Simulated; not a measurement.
# P2, LDA: a self-consistent calculation at fixed positions

Program: an electronic-structure code (development build), plane waves with its own PAW datasets. The system is an isolated atom, molecule or cluster in a periodic box.

## Input

Lengths are in Å, energies in eV and positions fractional. Keys for the starting density, mixing and convergence are left out.

```yaml
crystal:
  lattice:
    - [10.697554, 0.0, 0.0]
    - [0.0, 10.346222, 0.0]
    - [0.0, 0.0, 13.305369]
  atoms:
    - { symbol: P, position: [0.246052, 0.090521, 0.927425] }
    - { symbol: P, position: [0.044326, 0.153046, 0.06444] }
kpoints:
  mp_grid: { grid: [1, 1, 1], shift: [0.0, 0.0, 0.0] }
magnetization:
  spin_polarized: false
scf:
  occupations: { method: fermi_dirac }
  lower_state_search: "off"
hamiltonian:
  pseudopotentials: { kind: paw }
  xc: lda
basis:
  ecutwfc: 420
```

## Result

- Free energy: -1444.3174 eV per cell, -722.1587 eV per atom (its zero depends on the PAW datasets)
- Energy extrapolated to zero smearing: -1444.2902 eV per cell
- Valence electrons: 10
- k-points at the start of the run: 1
- Spin: not polarised

Electrons near each atom are the smooth valence density's integral over a sphere (radii in Å: P 1.39). The spheres may overlap, only waves up to 11 Å⁻¹ are summed, and the values aren't ionic charges.

| Atom | Electrons |
|---|---|
| P 1 | 3.67 |
| P 2 | 3.67 |

Long-wave Fourier components of the smooth valence density, as its integral over the cell times exp(-iG·r), in electrons:

| h k l | d, Å | Re | Im |
|---|---|---|---|
| 0 0 1 | 13.305 | 8.59 | 0.22 |
| 1 0 0 | 10.698 | 4.54 | -5.87 |
| 0 1 0 | 10.346 | 6.41 | -6.16 |
| 1 0 1 | 8.337 | 5.32 | -6.53 |
| 1 0 -1 | 8.337 | 2.57 | -3.50 |
| 0 1 1 | 8.168 | 5.16 | -4.70 |
| 0 1 -1 | 8.168 | 5.85 | -5.91 |
| 1 1 0 | 7.437 | -0.80 | -7.48 |
| 1 -1 0 | 7.437 | 5.62 | -0.83 |
| 0 0 2 | 6.653 | 5.23 | 0.27 |
| 1 1 1 | 6.492 | -0.63 | -7.78 |
| 1 1 -1 | 6.492 | -0.68 | -5.09 |
| 1 -1 1 | 6.492 | 7.16 | -0.87 |
| 1 -1 -1 | 6.492 | 2.53 | -0.44 |

This state isn't known to be the ground state.
